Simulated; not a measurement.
# HgN2Cl2Sc3SnB, r2SCAN: a self-consistent calculation at fixed positions

Program: an electronic-structure code (development build), plane waves with its own PAW datasets. The cell is a stack of two films. It was generated, and needn't be a real material.

## Input

Lengths are in Å, energies in eV and positions fractional. Keys for the starting density, mixing and convergence are left out.

```yaml
crystal:
  lattice:
    - [4.480713, 0.134535, 0.16462]
    - [-0.160748, -5.20436, -0.052107]
    - [0.406886, 0.107789, 10.508016]
  atoms:
    - { symbol: Hg, position: [0.471119, 0.017547, 0.273361] }
    - { symbol: "N", position: [0.549889, 0.679001, 0.426371] }
    - { symbol: "N", position: [0.55238, 0.16821, 0.140251] }
    - { symbol: Cl, position: [0.019035, 0.229947, 0.434545] }
    - { symbol: Cl, position: [0.089688, 0.728117, 0.12309] }
    - { symbol: Sc, position: [0.838387, 0.253979, 0.667281] }
    - { symbol: Sc, position: [0.330922, 0.75096, 0.677404] }
    - { symbol: Sc, position: [0.793675, 0.715958, 0.876279] }
    - { symbol: Sn, position: [0.22759, 0.268129, 0.85814] }
    - { symbol: B, position: [0.806181, 0.802914, 0.668066] }
kpoints:
  mp_grid: { grid: [4, 4, 2], shift: [0.0, 0.0, 0.5] }
magnetization:
  spin_polarized: false
scf:
  occupations: { method: fermi_dirac }
  lower_state_search: "off"
hamiltonian:
  pseudopotentials: { kind: paw }
  xc: r2scan
basis:
  ecutwfc: 500
```

## Result

- Free energy: -29371.9248 eV per cell, -2937.1925 eV per atom (its zero depends on the PAW datasets)
- Energy extrapolated to zero smearing: -29371.7355 eV per cell
- Valence electrons: 94
- k-points at the start of the run: 16
- Spin: not polarised

Electrons near each atom are the smooth valence density's integral over a sphere (radii in Å: Hg 1.40, N 1.02, Cl 1.28, Sc 1.40, Sn 1.40, B 1.15). The spheres may overlap, only waves up to 11 Å⁻¹ are summed, and the values aren't ionic charges.

| Atom | Electrons |
|---|---|
| Hg 1 | 19.26 |
| N 2 | 4.21 |
| N 3 | 5.01 |
| Cl 4 | 6.17 |
| Cl 5 | 6.12 |
| Sc 6 | 9.49 |
| Sc 7 | 9.61 |
| Sc 8 | 9.37 |
| Sn 9 | 12.25 |
| B 10 | 2.75 |

Long-wave Fourier components of the smooth valence density, as its integral over the cell times exp(-iG·r), in electrons:

| h k l | d, Å | Re | Im |
|---|---|---|---|
| 0 0 1 | 10.485 | -0.80 | 6.04 |
| 0 0 2 | 5.242 | -23.8 | 5.86 |
| 0 1 0 | 5.197 | 14.2 | -2.22 |
| 0 1 -1 | 4.688 | -2.04 | 19.2 |
| 0 1 1 | 4.625 | -3.55 | -16.6 |
| 1 0 0 | 4.465 | -9.03 | -4.30 |
| 1 0 1 | 4.223 | 1.45 | 14.5 |
| 1 0 -1 | 4.002 | 5.24 | -21.3 |
| 0 1 -2 | 3.722 | -20.0 | 2.71 |
| 0 1 2 | 3.660 | -9.10 | 0.41 |
| 1 0 2 | 3.531 | 17.3 | 2.53 |
| 0 0 3 | 3.495 | 0.12 | 6.92 |
| 1 -1 0 | 3.491 | -10.6 | 3.01 |
| 1 -1 1 | 3.384 | -1.19 | 3.94 |

This state isn't known to be the ground state.
